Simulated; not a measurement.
# Bi2Te3Ir2Ag2Br2O2, r2SCAN: a self-consistent calculation at fixed positions

Program: an electronic-structure code (development build), plane waves with its own PAW datasets. The cell is a stack of two films. It was generated, and needn't be a real material.

## Input

Lengths are in Å, energies in eV and positions fractional. Keys for the starting density, mixing and convergence are left out.

```yaml
crystal:
  lattice:
    - [3.893298, 0.113079, -0.043399]
    - [-0.759761, 10.464055, 0.257346]
    - [-0.087873, 0.190199, 8.328274]
  atoms:
    - { symbol: Bi, position: [0.834446, 0.337427, 0.420084] }
    - { symbol: Bi, position: [0.633588, 0.971773, 0.04104] }
    - { symbol: Te, position: [0.261073, 0.16499, 0.266918] }
    - { symbol: Te, position: [0.91911, 0.533835, 0.148921] }
    - { symbol: Te, position: [0.552686, 0.782333, 0.355585] }
    - { symbol: Ir, position: [0.584729, 0.0372, 0.596658] }
    - { symbol: Ir, position: [0.080513, 0.175132, 0.899087] }
    - { symbol: Ag, position: [0.620651, 0.421265, 0.793269] }
    - { symbol: Ag, position: [0.024846, 0.760668, 0.684165] }
    - { symbol: Br, position: [0.581873, 0.653206, 0.873989] }
    - { symbol: Br, position: [0.087401, 0.528734, 0.616708] }
    - { symbol: O, position: [0.575504, 0.075467, 0.844426] }
    - { symbol: O, position: [0.100232, 0.120001, 0.654219] }
kpoints:
  mp_grid: { grid: [5, 2, 2], shift: [0.5, 0.5, 0.0] }
magnetization:
  spin_polarized: false
scf:
  occupations: { method: fermi_dirac, width: 0.0343 }
  lower_state_search: "off"
hamiltonian:
  pseudopotentials: { kind: paw }
  xc: r2scan
basis:
  ecutwfc: 500
```

## Result

- Free energy: -91622.9293 eV per cell, -7047.9176 eV per atom (its zero depends on the PAW datasets)
- Energy extrapolated to zero smearing: -91622.9061 eV per cell
- Valence electrons: 176
- k-points at the start of the run: 10
- Spin: not polarised

Electrons near each atom are the smooth valence density's integral over a sphere (radii in Å: Bi 1.40, Te 1.40, Ir 1.40, Ag 1.40, Br 1.40, O 0.95). The spheres may overlap, only waves up to 11 Å⁻¹ are summed, and the values aren't ionic charges.

| Atom | Electrons |
|---|---|
| Bi 1 | 12.74 |
| Bi 2 | 12.89 |
| Te 3 | 14.04 |
| Te 4 | 13.93 |
| Te 5 | 13.90 |
| Ir 6 | 15.55 |
| Ir 7 | 15.60 |
| Ag 8 | 17.97 |
| Ag 9 | 17.95 |
| Br 10 | 6.21 |
| Br 11 | 6.25 |
| O 12 | 5.72 |
| O 13 | 5.52 |

Long-wave Fourier components of the smooth valence density, as its integral over the cell times exp(-iG·r), in electrons:

| h k l | d, Å | Re | Im |
|---|---|---|---|
| 0 1 0 | 10.473 | 9.97 | -13.3 |
| 0 0 1 | 8.320 | -3.64 | 21.9 |
| 0 1 1 | 6.670 | -1.61 | -5.68 |
| 0 1 -1 | 6.370 | -1.38 | -9.42 |
| 0 2 0 | 5.237 | 2.69 | -15.5 |
| 0 2 1 | 4.529 | 20.0 | -5.66 |
| 0 2 -1 | 4.340 | 15.9 | -17.8 |
| 0 0 2 | 4.160 | -21.7 | 3.14 |
| 0 1 2 | 3.930 | 35.6 | -9.03 |
| 1 0 0 | 3.891 | 0.38 | 21.1 |
| 0 1 -2 | 3.805 | -4.28 | 2.91 |
| 1 -1 0 | 3.699 | -10.7 | -8.82 |
| 1 1 0 | 3.597 | -24.6 | -15.3 |
| 1 0 -1 | 3.550 | 5.51 | -1.75 |

This state isn't known to be the ground state.
